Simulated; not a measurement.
# Cu4Se8Pt4, a composed functional: a self-consistent calculation at fixed positions

Program: an electronic-structure code (development build), plane waves with its own PAW datasets. The cell is a known structure type with other elements put in, at an estimated volume. It was generated, and needn't be a real material.

## Input

Lengths are in Å, energies in eV and positions fractional. Keys for the starting density, mixing and convergence are left out.

```yaml
crystal:
  lattice:
    - [13.160696, 0.0, 0.0]
    - [0.0, 3.911379, 0.0]
    - [0.0, 0.0, 6.226748]
  atoms:
    - { symbol: Cu, position: [0.4454, 0.25, 0.3923] }
    - { symbol: Cu, position: [0.0546, 0.75, 0.8923] }
    - { symbol: Cu, position: [0.9454, 0.25, 0.1077] }
    - { symbol: Cu, position: [0.5546, 0.75, 0.6077] }
    - { symbol: Se, position: [0.2906, 0.25, 0.2261] }
    - { symbol: Se, position: [0.2094, 0.75, 0.7261] }
    - { symbol: Se, position: [0.7906, 0.25, 0.2739] }
    - { symbol: Se, position: [0.7094, 0.75, 0.7739] }
    - { symbol: Pt, position: [0.13481, 0.25, 0.49404] }
    - { symbol: Pt, position: [0.36519, 0.75, 0.99404] }
    - { symbol: Pt, position: [0.63481, 0.25, 0.00596] }
    - { symbol: Pt, position: [0.86519, 0.75, 0.50596] }
    - { symbol: Se, position: [0.4616, 0.25, 0.763] }
    - { symbol: Se, position: [0.0384, 0.75, 0.263] }
    - { symbol: Se, position: [0.9616, 0.25, 0.737] }
    - { symbol: Se, position: [0.5384, 0.75, 0.237] }
kpoints:
  mp_grid: { grid: [2, 5, 3], shift: [0.5, 0.5, 0.5] }
magnetization:
  spin_polarized: false
scf:
  occupations: { method: fermi_dirac }
  lower_state_search: "off"
hamiltonian:
  pseudopotentials: { kind: paw }
  xc:
    exchange: { pbe: { weight: 1.0, kappa: 0.46, mu: 0.1688 } }
    correlation: { pbe: { weight: 1.0, beta: 0.0626 } }
basis:
  ecutwfc: 420
```

## Result

- Free energy: -119644.6365 eV per cell, -7477.7898 eV per atom (its zero depends on the PAW datasets)
- Energy extrapolated to zero smearing: -119644.4865 eV per cell
- Valence electrons: 276
- k-points at the start of the run: 6
- Spin: not polarised

Electrons near each atom are the smooth valence density's integral over a sphere (radii in Å: Cu 1.40, Se 1.40, Pt 1.40). The spheres may overlap, only waves up to 11 Å⁻¹ are summed, and the values aren't ionic charges.

| Atom | Electrons |
|---|---|
| Cu 1 | 18.73 |
| Cu 2 | 18.73 |
| Cu 3 | 18.73 |
| Cu 4 | 18.73 |
| Se 5 | 15.01 |
| Se 6 | 15.01 |
| Se 7 | 15.01 |
| Se 8 | 15.01 |
| Pt 9 | 16.82 |
| Pt 10 | 16.82 |
| Pt 11 | 16.82 |
| Pt 12 | 16.82 |
| Se 13 | 15.09 |
| Se 14 | 15.09 |
| Se 15 | 15.09 |
| Se 16 | 15.09 |

Long-wave Fourier components of the smooth valence density, as its integral over the cell times exp(-iG·r), in electrons:

| h k l | d, Å | Re | Im |
|---|---|---|---|
| 2 0 0 | 6.580 | 47.9 | 0.00 |
| 1 0 1 | 5.628 | 3.84 | 0.00 |
| 1 0 -1 | 5.628 | 3.84 | 0.00 |
| 2 0 1 | 4.523 | 25.5 | 0.00 |
| 2 0 -1 | 4.523 | -25.5 | 0.00 |
| 3 0 1 | 3.586 | 68.1 | 0.00 |
| 3 0 -1 | 3.586 | 68.1 | 0.00 |
| 2 1 0 | 3.362 | 35.5 | 0.00 |
| 2 -1 0 | 3.362 | -35.5 | 0.00 |
| 0 1 1 | 3.312 | -39.3 | 0.00 |
| 0 1 -1 | 3.312 | 39.3 | 0.00 |
| 4 0 0 | 3.290 | 16.4 | 0.00 |
| 1 1 1 | 3.212 | 42.7 | 0.00 |
| 1 1 -1 | 3.212 | 42.7 | 0.00 |

This state isn't known to be the ground state.
